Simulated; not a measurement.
# EuF2, PBE +U with spin-orbit coupling: a self-consistent calculation at fixed positions

Program: an electronic-structure code (development build), plane waves with its own PAW datasets. The cell is a known structure type with other elements put in, at an estimated volume. It was generated, and needn't be a real material.

## Input

Lengths are in Å, energies in eV and positions fractional. Keys for the starting density, mixing and convergence are left out.

```yaml
crystal:
  lattice:
    - [0.0, 2.96007284, 2.96007284]
    - [2.96007284, 0.0, 2.96007284]
    - [2.96007284, 2.96007284, 0.0]
  atoms:
    - { symbol: Eu, position: [0.0, 0.0, 0.0] }
    - { symbol: F, position: [0.25, 0.25, 0.25] }
    - { symbol: F, position: [0.75, 0.75, 0.75] }
kpoints:
  mp_grid: { grid: [5, 5, 5], shift: [0.0, 0.0, 0.0] }
magnetization:
  noncollinear: true
  spin_orbit: true
scf:
  occupations: { method: fermi_dirac }
hamiltonian:
  pseudopotentials: { kind: paw_fr }
  xc: pbe
  hubbard:
    projectors: all-electron-ortho-atomic
    sites: [{ species: Eu, l: f, u_eff: 6.33 }]
basis:
  ecutwfc: 420
```

## Result

- Free energy: -10390.3810 eV per cell, -3463.4603 eV per atom (its zero depends on the PAW datasets)
- Energy extrapolated to zero smearing: -10390.3071 eV per cell
- Valence electrons: 31
- k-points at the start of the run: 10
- Spin: spinor wavefunctions, with every site's spin moment under 0.01 μB

Electrons near each atom are the smooth valence density's integral over a sphere (radii in Å: Eu 1.40, F 0.96). The spheres may overlap, only waves up to 11 Å⁻¹ are summed, and the values aren't ionic charges.

| Atom | Electrons |
|---|---|
| Eu 1 | 14.63 |
| F 2 | 6.70 |
| F 3 | 6.70 |

Eigenvalues of the Hubbard occupation matrices (spin and orbital together):

- Eu 1 4f: 0.00 0.00 0.00 0.00 0.01 0.01 0.30 0.30 1.00 1.00 1.00 1.00 1.00 1.00

Long-wave Fourier components of the smooth valence density, as its integral over the cell times exp(-iG·r), in electrons:

| h k l | d, Å | Re | Im |
|---|---|---|---|
| 0 0 1 | 3.418 | 10.7 | 0.00 |
| 0 1 0 | 3.418 | 10.7 | 0.00 |
| 1 0 0 | 3.418 | 10.7 | 0.00 |
| 1 1 1 | 3.418 | 10.7 | 0.00 |
| 0 1 1 | 2.960 | -1.35 | 0.00 |
| 1 0 1 | 2.960 | -1.35 | 0.00 |
| 1 1 0 | 2.960 | -1.35 | 0.00 |
| 0 1 -1 | 2.093 | 14.8 | 0.00 |
| 1 0 -1 | 2.093 | 14.8 | 0.00 |
| 1 1 2 | 2.093 | 14.8 | 0.00 |
| 1 2 1 | 2.093 | 14.8 | 0.00 |
| 1 -1 0 | 2.093 | 14.8 | 0.00 |
| 2 1 1 | 2.093 | 14.8 | 0.00 |
| 0 1 2 | 1.785 | 4.90 | 0.00 |

A later search on this cell and these settings reached a lower state, so the state above isn't the ground state.
